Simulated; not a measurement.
# NdNi5, PBE +U: a self-consistent calculation at fixed positions

Program: an electronic-structure code (development build), plane waves with its own PAW datasets. The cell is a known structure type with other elements put in, then strained and with its atoms displaced. It was generated, and needn't be a real material.

## Input

Lengths are in Å, energies in eV and positions fractional. Keys for the starting density, mixing and convergence are left out.

```yaml
crystal:
  lattice:
    - [2.547686, 4.546972, -0.008922]
    - [-2.621758, 4.589738, 0.018614]
    - [-0.021751, 0.00442, 4.036358]
  atoms:
    - { symbol: Nd, position: [0.020007, 0.979805, 0.979959] }
    - { symbol: Ni, position: [0.498116, 0.496662, 0.518592] }
    - { symbol: Ni, position: [0.511973, 0.019808, 0.497204] }
    - { symbol: Ni, position: [0.004253, 0.509582, 0.443667] }
    - { symbol: Ni, position: [0.318752, 0.350523, 0.989644] }
    - { symbol: Ni, position: [0.653643, 0.678585, 0.997444] }
kpoints:
  mp_grid: { grid: [4, 4, 5], shift: [0.0, 0.5, 0.5] }
magnetization:
  spin_polarized: true
scf:
  occupations: { method: fermi_dirac }
hamiltonian:
  pseudopotentials: { kind: paw }
  xc: pbe
  hubbard:
    projectors: all-electron-ortho-atomic
    sites: [{ species: Nd, l: f, u_eff: 4.44 }]
basis:
  ecutwfc: 420
```

## Result

- Free energy: -36529.9333 eV per cell, -6088.3222 eV per atom (its zero depends on the PAW datasets)
- Energy extrapolated to zero smearing: -36529.8086 eV per cell
- Valence electrons: 104
- k-points at the start of the run: 40
- Spin: collinear
- Total spin moment of the cell: about 1.4 μB

Electrons near each atom are the smooth valence density's integral over a sphere (radii in Å: Nd 1.40, Ni 1.38). The spheres may overlap, only waves up to 11 Å⁻¹ are summed, and the values aren't ionic charges. The spin moments are the program's own, from other spheres that don't overlap.

| Atom | Electrons | Spin moment, μB |
|---|---|---|
| Nd 1 | 11.45 | 3.05 |
| Ni 2 | 17.58 | -0.41 |
| Ni 3 | 17.57 | -0.41 |
| Ni 4 | 17.62 | -0.43 |
| Ni 5 | 17.66 | -0.37 |
| Ni 6 | 17.60 | -0.36 |

Eigenvalues of the Hubbard occupation matrices (spin up; spin down):

- Nd 1 4f: 0.01 0.02 0.02 0.02 1.00 1.00 1.00; 0.01 0.01 0.01 0.01 0.01 0.01 0.01

Long-wave Fourier components of the smooth valence density, as the integral over the cell of the density times exp(-iG·r), in electrons:

| h k l | d, Å | Re | Im |
|---|---|---|---|
| 1 1 0 | 4.568 | -21.3 | 5.12 |
| 0 1 0 | 4.530 | -22.5 | 1.38 |
| 1 0 0 | 4.467 | -21.8 | -1.97 |
| 0 0 1 | 4.036 | -5.45 | -1.43 |
| 0 1 1 | 3.029 | 5.99 | 6.45 |
| 1 1 1 | 3.028 | 5.56 | 2.61 |
| 1 1 -1 | 3.022 | 5.90 | -11.1 |
| 1 0 -1 | 3.007 | 6.66 | 3.29 |
| 0 1 -1 | 2.998 | 4.50 | 0.25 |
| 1 0 1 | 2.983 | 7.86 | -8.21 |
| 1 2 0 | 2.643 | 18.4 | -0.26 |
| 2 1 0 | 2.605 | 17.3 | -1.13 |
| 1 -1 0 | 2.584 | 17.1 | 2.01 |
| 2 2 0 | 2.284 | 25.7 | -5.60 |

This state isn't known to be the ground state. An open f shell has many self-consistent states, and a run often ends in a higher one.
